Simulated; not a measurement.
# Mg7Se7, r2SCAN: a self-consistent calculation at fixed positions

Program: an electronic-structure code (development build), plane waves with its own PAW datasets. The cell is a slab in vacuum. It was generated, and needn't be a real material.

## Input

Lengths are in Å, energies in eV and positions fractional. Keys for the starting density, mixing and convergence are left out.

```yaml
crystal:
  lattice:
    - [3.972103, 0.0, 0.0]
    - [1.997005, 3.487272, 0.0]
    - [0.0, 0.0, 37.9881527]
  atoms:
    - { symbol: Mg, position: [0.160446, 0.186148, 0.22375397] }
    - { symbol: Mg, position: [0.491878, 0.450773, 0.31236712] }
    - { symbol: Mg, position: [0.766144, 0.592587, 0.38950653] }
    - { symbol: Mg, position: [0.184447, 0.969859, 0.48425051] }
    - { symbol: Mg, position: [0.509572, 0.26428, 0.5583806] }
    - { symbol: Mg, position: [0.941517, 0.603307, 0.65822634] }
    - { symbol: Mg, position: [0.110866, 0.945509, 0.72436258] }
    - { symbol: Se, position: [0.770344, 0.703213, 0.26309694] }
    - { symbol: Se, position: [0.13532, 0.94586, 0.34650366] }
    - { symbol: Se, position: [0.522606, 0.231794, 0.44063555] }
    - { symbol: Se, position: [0.853021, 0.625054, 0.52155042] }
    - { symbol: Se, position: [0.236109, 0.829603, 0.59440277] }
    - { symbol: Se, position: [0.494216, 0.266113, 0.69510174] }
    - { symbol: Se, position: [0.88513, 0.508717, 0.77624603] }
kpoints:
  mp_grid: { grid: [5, 5, 1], shift: [0.0, 0.0, 0.0] }
magnetization:
  spin_polarized: false
scf:
  occupations: { method: fermi_dirac, width: 0.0186 }
  lower_state_search: "off"
hamiltonian:
  pseudopotentials: { kind: paw }
  xc: r2scan
efield:
  axis: 3
  dipole_correction: true
  amplitude: 0.158
basis:
  ecutwfc: 500
```

## Result

- Free energy: -51844.0765 eV per cell, -3703.1483 eV per atom (its zero depends on the PAW datasets)
- Energy extrapolated to zero smearing: -51844.0720 eV per cell
- Valence electrons: 182
- k-points at the start of the run: 13
- Spin: not polarised

Electrons near each atom are the smooth valence density's integral over a sphere (radii in Å: Mg 1.40, Se 1.40). The spheres may overlap, only waves up to 11 Å⁻¹ are summed, and the values aren't ionic charges.

| Atom | Electrons |
|---|---|
| Mg 1 | 8.80 |
| Mg 2 | 9.09 |
| Mg 3 | 8.64 |
| Mg 4 | 8.83 |
| Mg 5 | 8.99 |
| Mg 6 | 8.77 |
| Mg 7 | 8.95 |
| Se 8 | 15.17 |
| Se 9 | 15.28 |
| Se 10 | 15.07 |
| Se 11 | 15.24 |
| Se 12 | 15.09 |
| Se 13 | 15.30 |
| Se 14 | 14.68 |

Long-wave Fourier components of the smooth valence density, as its integral over the cell times exp(-iG·r), in electrons:

| h k l | d, Å | Re | Im |
|---|---|---|---|
| 0 0 1 | 37.988 | -93.2 | 2.35 |
| 0 0 2 | 18.994 | -26.3 | 0.98 |
| 0 0 3 | 12.663 | 16.3 | -0.38 |
| 0 0 4 | 9.497 | 30.9 | -6.14 |
| 0 0 5 | 7.598 | -11.6 | 8.85 |
| 0 0 6 | 6.331 | -11.4 | -9.06 |
| 0 0 7 | 5.427 | -0.76 | 7.34 |
| 0 0 8 | 4.748 | -3.99 | 7.28 |
| 0 0 9 | 4.221 | 18.7 | -21.8 |
| 0 0 10 | 3.799 | -0.63 | 5.68 |
| 0 1 0 | 3.487 | -9.28 | 7.33 |
| 0 1 1 | 3.473 | 2.48 | -14.2 |
| 0 1 -1 | 3.473 | -6.28 | 2.47 |
| 1 1 0 | 3.456 | -7.17 | -6.21 |

This state isn't known to be the ground state.
